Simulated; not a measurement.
# NaTeAg5S2, BLYP: a self-consistent calculation at fixed positions

Program: an electronic-structure code (development build), plane waves with its own PAW datasets. The cell is a known structure type with other elements put in, then strained and with its atoms displaced. It was generated, and needn't be a real material.

## Input

Lengths are in Å, energies in eV and positions fractional. Keys for the starting density, mixing and convergence are left out.

```yaml
crystal:
  lattice:
    - [4.205934, -0.0065, -0.030362]
    - [-0.0065, 4.172395, 0.010361]
    - [-0.079132, 0.027003, 10.761665]
  atoms:
    - { symbol: Na, position: [0.518213, 0.505565, 0.49807] }
    - { symbol: Te, position: [0.481316, 0.510578, 0.99594] }
    - { symbol: Ag, position: [0.975468, 0.985959, 0.988904] }
    - { symbol: Ag, position: [0.997425, 0.503024, 0.19494] }
    - { symbol: Ag, position: [0.509579, 0.984103, 0.188586] }
    - { symbol: Ag, position: [0.989846, 0.511285, 0.812274] }
    - { symbol: Ag, position: [0.51611, 0.973613, 0.807099] }
    - { symbol: S, position: [0.979515, 0.995244, 0.317069] }
    - { symbol: S, position: [0.997147, 0.981215, 0.681754] }
kpoints:
  mp_grid: { grid: [4, 4, 2], shift: [0.5, 0.0, 0.0] }
magnetization:
  spin_polarized: false
scf:
  occupations: { method: cold, width: 0.048 }
  lower_state_search: "off"
hamiltonian:
  pseudopotentials: { kind: paw }
  xc: blyp
basis:
  ecutwfc: 420
```

## Result

- Free energy: -48328.5726 eV per cell, -5369.8414 eV per atom (its zero depends on the PAW datasets)
- Energy extrapolated to zero smearing: -48328.5726 eV per cell
- Valence electrons: 132
- k-points at the start of the run: 16
- Spin: not polarised

Electrons near each atom are the smooth valence density's integral over a sphere (radii in Å: Na 1.40, Te 1.40, Ag 1.40, S 1.32). The spheres may overlap, only waves up to 11 Å⁻¹ are summed, and the values aren't ionic charges.

| Atom | Electrons |
|---|---|
| Na 1 | 8.07 |
| Te 2 | 14.26 |
| Ag 3 | 18.16 |
| Ag 4 | 18.18 |
| Ag 5 | 18.18 |
| Ag 6 | 18.24 |
| Ag 7 | 18.23 |
| S 8 | 5.41 |
| S 9 | 5.39 |

Long-wave Fourier components of the smooth valence density, as its integral over the cell times exp(-iG·r), in electrons:

| h k l | d, Å | Re | Im |
|---|---|---|---|
| 0 0 1 | 10.761 | 46.7 | 1.42 |
| 0 0 2 | 5.380 | -17.5 | 3.56 |
| 1 0 0 | 4.206 | 4.08 | 6.08 |
| 0 1 0 | 4.172 | 3.75 | 8.37 |
| 1 0 -1 | 3.937 | 8.08 | 0.69 |
| 1 0 1 | 3.898 | 6.17 | 1.63 |
| 0 1 1 | 3.897 | 5.31 | 4.55 |
| 0 1 -1 | 3.884 | 9.35 | 2.37 |
| 0 0 3 | 3.587 | -26.4 | 4.28 |
| 1 0 -2 | 3.337 | -6.62 | -3.62 |
| 0 1 2 | 3.305 | -8.42 | -2.04 |
| 1 0 2 | 3.290 | -9.11 | 1.56 |
| 0 1 -2 | 3.289 | -6.30 | -1.40 |
| 1 -1 0 | 2.966 | -16.0 | 5.20 |

This state isn't known to be the ground state.
